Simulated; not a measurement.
# NiF6Pt, r2SCAN +U: a self-consistent calculation at fixed positions

Program: an electronic-structure code (development build), plane waves with its own PAW datasets. The cell matches entry 1536617 of the Crystallography Open Database, at 0.977 times its volume per atom.

## Input

Lengths are in Å, energies in eV and positions fractional. Keys for the starting density, mixing and convergence are left out.

```yaml
crystal:
  lattice:
    - [2.44632484, 1.41238788, 4.52545284]
    - [-2.44632484, 1.41238788, 4.52545284]
    - [0.0, -2.82477575, 4.52545284]
  atoms:
    - { symbol: Ni, position: [0.5, 0.5, 0.5] }
    - { symbol: F, position: [0.242, 0.627, 0.882] }
    - { symbol: F, position: [0.882, 0.242, 0.627] }
    - { symbol: F, position: [0.627, 0.882, 0.242] }
    - { symbol: F, position: [0.758, 0.373, 0.118] }
    - { symbol: F, position: [0.118, 0.758, 0.373] }
    - { symbol: F, position: [0.373, 0.118, 0.758] }
    - { symbol: Pt, position: [0.0, 0.0, 0.0] }
kpoints:
  mp_grid: { grid: [5, 5, 5], shift: [0.5, 0.5, 0.5] }
magnetization:
  spin_polarized: true
scf:
  occupations: { method: gaussian, width: 0.0498 }
hamiltonian:
  pseudopotentials: { kind: paw }
  xc: r2scan
  hubbard:
    projectors: all-electron-ortho-atomic
    sites: [{ species: Ni, l: d, u_eff: 3.9 }]
basis:
  ecutwfc: 500
```

## Result

- Free energy: -23236.9786 eV per cell, -2904.6223 eV per atom (its zero depends on the PAW datasets)
- Energy extrapolated to zero smearing: -23236.9786 eV per cell
- Valence electrons: 78
- k-points at the start of the run: 23
- Spin: collinear
- Total spin moment of the cell: about 2.0 μB

Electrons near each atom are the smooth valence density's integral over a sphere (radii in Å: Ni 1.38, F 0.96, Pt 1.40). The spheres may overlap, only waves up to 11 Å⁻¹ are summed, and the values aren't ionic charges. The spin moments are the program's own, from other spheres that don't overlap.

| Atom | Electrons | Spin moment, μB |
|---|---|---|
| Ni 1 | 17.91 | 1.74 |
| F 2 | 6.81 | 0.02 |
| F 3 | 6.81 | 0.02 |
| F 4 | 6.81 | 0.02 |
| F 5 | 6.81 | 0.02 |
| F 6 | 6.81 | 0.02 |
| F 7 | 6.81 | 0.02 |
| Pt 8 | 18.05 | 0.03 |

Eigenvalues of the Hubbard occupation matrices (spin up; spin down):

- Ni 1 3d: 0.99 0.99 1.00 1.00 1.00; 0.09 0.09 0.99 0.99 1.00

Long-wave Fourier components of the smooth valence density, as its integral over the cell times exp(-iG·r), in electrons:

| h k l | d, Å | Re | Im |
|---|---|---|---|
| 1 1 1 | 4.526 | -1.36 | 0.00 |
| 1 0 0 | 4.045 | -0.80 | 0.00 |
| 0 0 1 | 4.045 | -0.80 | 0.00 |
| 0 1 0 | 4.045 | -0.80 | 0.00 |
| 0 1 1 | 3.594 | 31.0 | 0.00 |
| 1 0 1 | 3.594 | 31.0 | 0.00 |
| 1 1 0 | 3.594 | 31.0 | 0.00 |
| 1 1 2 | 2.649 | 18.0 | 0.00 |
| 2 1 1 | 2.649 | 18.0 | 0.00 |
| 1 2 1 | 2.649 | 18.0 | 0.00 |
| 1 -1 0 | 2.446 | 7.06 | 0.00 |
| 0 1 -1 | 2.446 | 7.06 | 0.00 |
| 1 0 -1 | 2.446 | 7.06 | 0.00 |
| 1 2 2 | 2.286 | -4.43 | 0.00 |

This state isn't known to be the ground state.
